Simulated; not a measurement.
# O10V4Na2, r2SCAN: a self-consistent calculation at fixed positions

Program: an electronic-structure code (development build), plane waves with its own PAW datasets. The cell is strained, with displaced atoms. It was generated, and needn't be a real material.

## Input

Lengths are in Å, energies in eV and positions fractional. Keys for the starting density, mixing and convergence are left out.

```yaml
crystal:
  lattice:
    - [11.48175398, 0.18655354, 0.10587605]
    - [0.05959794, 3.72692063, -0.11164196]
    - [0.04451703, -0.14693596, 4.49939083]
  atoms:
    - { symbol: O, position: [0.42338564, 0.75813945, 0.50605942] }
    - { symbol: O, position: [0.08265355, 0.7180251, 0.53732817] }
    - { symbol: O, position: [0.9317516, 0.25214792, 0.50718065] }
    - { symbol: O, position: [0.57867493, 0.2563904, 0.46279173] }
    - { symbol: O, position: [0.2460536, 0.21654596, 0.49692583] }
    - { symbol: O, position: [0.75240757, 0.76500817, 0.47562045] }
    - { symbol: V, position: [0.40291863, 0.25107887, 0.40363766] }
    - { symbol: V, position: [0.0965227, 0.23714409, 0.39193197] }
    - { symbol: V, position: [0.90366406, 0.752811, 0.61770294] }
    - { symbol: V, position: [0.58673214, 0.78802266, 0.59972105] }
    - { symbol: Na, position: [0.24350091, 0.77517172, 0.86937465] }
    - { symbol: Na, position: [0.75327569, 0.2818855, 0.13067585] }
    - { symbol: O, position: [0.37970224, 0.22756592, 0.03578621] }
    - { symbol: O, position: [0.11575607, 0.217126, 0.04284096] }
    - { symbol: O, position: [0.88571579, 0.74462428, 0.93800407] }
    - { symbol: O, position: [0.61127255, 0.77390601, 0.96360563] }
kpoints:
  mp_grid: { grid: [2, 5, 4], shift: [0.5, 0.0, 0.5] }
magnetization:
  spin_polarized: false
scf:
  occupations: { method: fermi_dirac }
  lower_state_search: "off"
hamiltonian:
  pseudopotentials: { kind: paw }
  xc: r2scan
basis:
  ecutwfc: 500
```

## Result

- Free energy: -20343.9776 eV per cell, -1271.4986 eV per atom (its zero depends on the PAW datasets)
- Energy extrapolated to zero smearing: -20343.9045 eV per cell
- Valence electrons: 130
- k-points at the start of the run: 20
- Spin: not polarised

Electrons near each atom are the smooth valence density's integral over a sphere (radii in Å: O 0.95, V 1.40, Na 1.40). The spheres may overlap, only waves up to 11 Å⁻¹ are summed, and the values aren't ionic charges.

| Atom | Electrons |
|---|---|
| O 1 | 5.79 |
| O 2 | 5.74 |
| O 3 | 5.79 |
| O 4 | 5.74 |
| O 5 | 5.78 |
| O 6 | 5.71 |
| V 7 | 13.61 |
| V 8 | 14.25 |
| V 9 | 14.62 |
| V 10 | 13.52 |
| Na 11 | 8.36 |
| Na 12 | 8.30 |
| O 13 | 5.67 |
| O 14 | 5.80 |
| O 15 | 6.01 |
| O 16 | 5.67 |

Long-wave Fourier components of the smooth valence density, as the integral over the cell of the density times exp(-iG·r), in electrons:

| h k l | d, Å | Re | Im |
|---|---|---|---|
| 1 0 0 | 11.476 | 0.46 | -1.39 |
| 2 0 0 | 5.738 | 4.85 | -0.56 |
| 0 0 1 | 4.492 | -32.9 | 0.77 |
| 1 0 1 | 4.213 | -3.62 | 3.41 |
| 1 0 -1 | 4.154 | 5.38 | -2.03 |
| 3 0 0 | 3.825 | -3.01 | 0.60 |
| 0 1 0 | 3.720 | 5.57 | -0.11 |
| 1 1 0 | 3.573 | -22.2 | -3.20 |
| 2 0 1 | 3.573 | -21.4 | 2.09 |
| 1 -1 0 | 3.505 | 17.1 | -2.43 |
| 2 0 -1 | 3.502 | -17.2 | -2.21 |
| 2 1 0 | 3.170 | -0.60 | -1.76 |
| 2 -1 0 | 3.075 | 0.21 | -3.20 |
| 0 1 -1 | 2.958 | 35.0 | -1.45 |

This state isn't known to be the ground state.
